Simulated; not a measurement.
# NiCr2Se4, PBE: a self-consistent calculation at fixed positions

Program: an electronic-structure code (development build), plane waves with its own PAW datasets. The cell is a known structure type with other elements put in, at an estimated volume. It was generated, and needn't be a real material.

## Input

Lengths are in Å, energies in eV and positions fractional. Keys for the starting density, mixing and convergence are left out.

```yaml
crystal:
  lattice:
    - [0.0, 3.590405, 0.0]
    - [6.235967, 0.0, 0.0]
    - [-3.010828, 1.795203, -5.846545]
  atoms:
    - { symbol: Ni, position: [0.5, 0.5, 0.0] }
    - { symbol: Cr, position: [0.242, 0.7673, 0.516] }
    - { symbol: Cr, position: [0.758, 0.2327, 0.484] }
    - { symbol: Se, position: [0.87, 0.478, 0.26] }
    - { symbol: Se, position: [0.13, 0.522, 0.74] }
    - { symbol: Se, position: [0.381, 0.942, 0.238] }
    - { symbol: Se, position: [0.619, 0.058, 0.762] }
kpoints:
  mp_grid: { grid: [5, 3, 3], shift: [0.0, 0.5, 0.0] }
magnetization:
  spin_polarized: false
scf:
  occupations: { method: fermi_dirac }
  lower_state_search: "off"
hamiltonian:
  pseudopotentials: { kind: paw }
  xc: pbe
basis:
  ecutwfc: 420
```

## Result

- Free energy: -34472.6974 eV per cell, -4924.6711 eV per atom (its zero depends on the PAW datasets)
- Energy extrapolated to zero smearing: -34472.4996 eV per cell
- Valence electrons: 110
- k-points at the start of the run: 23
- Spin: not polarised

Electrons near each atom are the smooth valence density's integral over a sphere (radii in Å: Ni 1.38, Cr 1.40, Se 1.40). The spheres may overlap, only waves up to 11 Å⁻¹ are summed, and the values aren't ionic charges.

| Atom | Electrons |
|---|---|
| Ni 1 | 17.66 |
| Cr 2 | 13.35 |
| Cr 3 | 13.35 |
| Se 4 | 15.10 |
| Se 5 | 15.10 |
| Se 6 | 15.06 |
| Se 7 | 15.06 |

Long-wave Fourier components of the smooth valence density, as its integral over the cell times exp(-iG·r), in electrons:

| h k l | d, Å | Re | Im |
|---|---|---|---|
| 0 0 1 | 5.846 | -7.69 | 0.00 |
| 0 1 0 | 5.544 | -15.2 | 0.00 |
| 0 1 -1 | 5.460 | -18.9 | 0.00 |
| 1 0 0 | 3.432 | -14.5 | 0.00 |
| 1 0 1 | 3.432 | -14.5 | 0.00 |
| 0 1 1 | 3.333 | -10.3 | 0.00 |
| 0 1 -2 | 3.278 | -16.2 | 0.00 |
| 0 2 -1 | 3.118 | 11.9 | 0.00 |
| 1 1 0 | 3.111 | 10.3 | 0.00 |
| 1 -1 1 | 3.111 | 10.3 | 0.00 |
| 0 0 2 | 2.923 | -10.9 | 0.00 |
| 0 2 0 | 2.772 | 30.9 | 0.00 |
| 1 1 1 | 2.757 | -39.3 | 0.00 |
| 1 -1 0 | 2.757 | -39.3 | 0.00 |

This state isn't known to be the ground state.
